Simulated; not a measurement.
# Na6O5Pb, r2SCAN: a self-consistent calculation at fixed positions

Program: an electronic-structure code (development build), plane waves with its own PAW datasets. The cell is strained, with displaced atoms. It was generated, and needn't be a real material.

## Input

Lengths are in Å, energies in eV and positions fractional. Keys for the starting density, mixing and convergence are left out.

```yaml
crystal:
  lattice:
    - [0.035048, 0.020177, 5.435964]
    - [3.706644, -3.687652, 2.728317]
    - [3.764199, 3.780256, -2.679603]
  atoms:
    - { symbol: Na, position: [0.296302, 0.99807, 0.590427] }
    - { symbol: Na, position: [0.284522, 0.409798, 0.993879] }
    - { symbol: Na, position: [0.701038, 0.002279, 0.410137] }
    - { symbol: Na, position: [0.699323, 0.590341, 0.000518] }
    - { symbol: O, position: [0.008532, 0.272243, 0.280076] }
    - { symbol: O, position: [0.275269, 0.711628, 0.263901] }
    - { symbol: O, position: [0.98969, 0.730775, 0.720631] }
    - { symbol: O, position: [0.722297, 0.268192, 0.722634] }
    - { symbol: O, position: [0.453388, 0.99739, 0.005399] }
    - { symbol: Na, position: [0.757082, 0.491774, 0.490366] }
    - { symbol: Na, position: [0.242512, 0.501528, 0.496554] }
    - { symbol: Pb, position: [0.05307, 0.997467, 0.004015] }
kpoints:
  mp_grid: { grid: [4, 4, 4], shift: [0.0, 0.0, 0.0] }
magnetization:
  spin_polarized: false
scf:
  occupations: { method: tetrahedron }
  lower_state_search: "off"
hamiltonian:
  pseudopotentials: { kind: paw }
  xc: r2scan
basis:
  ecutwfc: 500
```

## Result

- Free energy: -23698.2715 eV per cell, -1974.8560 eV per atom (its zero depends on the PAW datasets)
- Valence electrons: 98
- k-points at the start of the run: 36
- Spin: not polarised

Electrons near each atom are the smooth valence density's integral over a sphere (radii in Å: Na 1.40, O 0.95, Pb 1.40). The spheres may overlap, only waves up to 11 Å⁻¹ are summed, and the values aren't ionic charges.

| Atom | Electrons |
|---|---|
| Na 1 | 8.53 |
| Na 2 | 8.64 |
| Na 3 | 8.62 |
| Na 4 | 8.59 |
| O 5 | 5.73 |
| O 6 | 5.72 |
| O 7 | 5.72 |
| O 8 | 5.71 |
| O 9 | 5.70 |
| Na 10 | 8.80 |
| Na 11 | 8.81 |
| Pb 12 | 12.39 |

Long-wave Fourier components of the smooth valence density, as the integral over the cell of the density times exp(-iG·r), in electrons:

| h k l | d, Å | Re | Im |
|---|---|---|---|
| 0 0 1 | 5.354 | -0.26 | -0.86 |
| 0 1 0 | 5.223 | -0.23 | -0.19 |
| 1 1 0 | 4.422 | 4.15 | -4.25 |
| 1 0 0 | 4.414 | 5.52 | -5.04 |
| 1 1 -1 | 4.383 | 5.95 | -4.97 |
| 1 0 -1 | 4.368 | 4.54 | -5.31 |
| 0 1 -1 | 3.743 | 4.70 | 0.27 |
| 0 1 1 | 3.734 | 4.73 | 1.76 |
| 1 1 1 | 2.887 | -1.43 | -3.94 |
| 1 0 1 | 2.886 | -2.10 | -4.28 |
| 1 1 -2 | 2.854 | -1.90 | -3.30 |
| 1 0 -2 | 2.848 | 0.01 | -3.60 |
| 1 2 0 | 2.837 | -1.48 | -3.16 |
| 1 -1 0 | 2.830 | -2.10 | -2.67 |

This state isn't known to be the ground state.
